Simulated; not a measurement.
# Cu4Cl4O2, a composed functional: a self-consistent calculation at fixed positions

Program: an electronic-structure code (development build), plane waves with its own PAW datasets. The cell matches entry 9004694 of the Crystallography Open Database, at 1.000 times its volume per atom.

## Input

Lengths are in Å, energies in eV and positions fractional. Keys for the starting density, mixing and convergence are left out.

```yaml
crystal:
  lattice:
    - [0.0, 4.79915601, 4.85071359]
    - [3.73509947, 0.0, 4.85071359]
    - [3.73509947, 4.79915601, 0.0]
  atoms:
    - { symbol: Cu, position: [0.5, 0.5, 0.5], spin: 2.0 }
    - { symbol: Cu, position: [0.5, 0.5, 0.0], spin: -2.0 }
    - { symbol: Cu, position: [0.0, 0.5, 0.5], spin: 2.0 }
    - { symbol: Cu, position: [0.5, 0.0, 0.5], spin: -2.0 }
    - { symbol: Cl, position: [0.32431, 0.32431, 0.92569], spin: 0.6 }
    - { symbol: Cl, position: [0.92569, 0.92569, 0.32431], spin: 0.6 }
    - { symbol: Cl, position: [0.67569, 0.67569, 0.07431], spin: 0.6 }
    - { symbol: Cl, position: [0.07431, 0.07431, 0.67569], spin: 0.6 }
    - { symbol: O, position: [0.625, 0.625, 0.625], spin: 0.6 }
    - { symbol: O, position: [0.375, 0.375, 0.375], spin: 0.6 }
kpoints:
  mp_grid: { grid: [4, 4, 4], shift: [0.5, 0.5, 0.0] }
magnetization:
  spin_polarized: true
scf:
  occupations: { method: fermi_dirac }
  lower_state_search: "off"
hamiltonian:
  pseudopotentials: { kind: paw }
  xc:
    exchange: { pbe: { weight: 1.0, kappa: 0.791, mu: 0.1103 } }
    correlation: lyp
basis:
  ecutwfc: 420
```

## Result

- Free energy: -31653.4134 eV per cell, -3165.3413 eV per atom (its zero depends on the PAW datasets)
- Valence electrons: 116
- Spin: collinear
- Total spin moment of the cell: about -0.7 μB

Electrons near each atom are the smooth valence density's integral over a sphere (radii in Å: Cu 1.40, Cl 1.28, O 0.95). The spheres may overlap, only waves up to 11 Å⁻¹ are summed, and the values aren't ionic charges. The spin moments are the program's own, from other spheres that don't overlap.

| Atom | Electrons | Spin moment, μB |
|---|---|---|
| Cu 1 | 18.81 | -0.10 |
| Cu 2 | 18.81 | -0.10 |
| Cu 3 | 18.81 | -0.10 |
| Cu 4 | 18.81 | -0.10 |
| Cl 5 | 6.20 | -0.03 |
| Cl 6 | 6.20 | -0.03 |
| Cl 7 | 6.20 | -0.03 |
| Cl 8 | 6.20 | -0.03 |
| O 9 | 5.64 | -0.06 |
| O 10 | 5.64 | -0.06 |

Long-wave Fourier components of the smooth valence density, as the integral over the cell of the density times exp(-iG·r), in electrons:

| h k l | d, Å | Re | Im |
|---|---|---|---|
| 0 0 1 | 5.038 | -36.7 | 0.00 |
| 0 1 0 | 5.038 | -36.7 | 0.00 |
| 1 0 0 | 5.038 | -36.7 | 0.00 |
| 1 1 1 | 5.038 | 36.7 | 0.00 |
| 0 1 -1 | 3.412 | -3.70 | 0.00 |
| 2 1 1 | 3.412 | 3.70 | 0.00 |
| 1 0 -1 | 2.959 | -2.25 | 0.00 |
| 1 2 1 | 2.959 | 2.25 | 0.00 |
| 1 1 2 | 2.948 | -22.2 | 0.00 |
| 1 -1 0 | 2.948 | 22.2 | 0.00 |
| 1 1 -1 | 2.835 | 14.9 | 0.00 |
| 1 2 0 | 2.835 | -14.9 | 0.00 |
| 2 1 0 | 2.835 | -14.9 | 0.00 |
| 2 2 1 | 2.835 | -14.9 | 0.00 |

A later search on this cell and these settings reached a state 2.5 meV per atom lower, so the state above isn't the ground state.
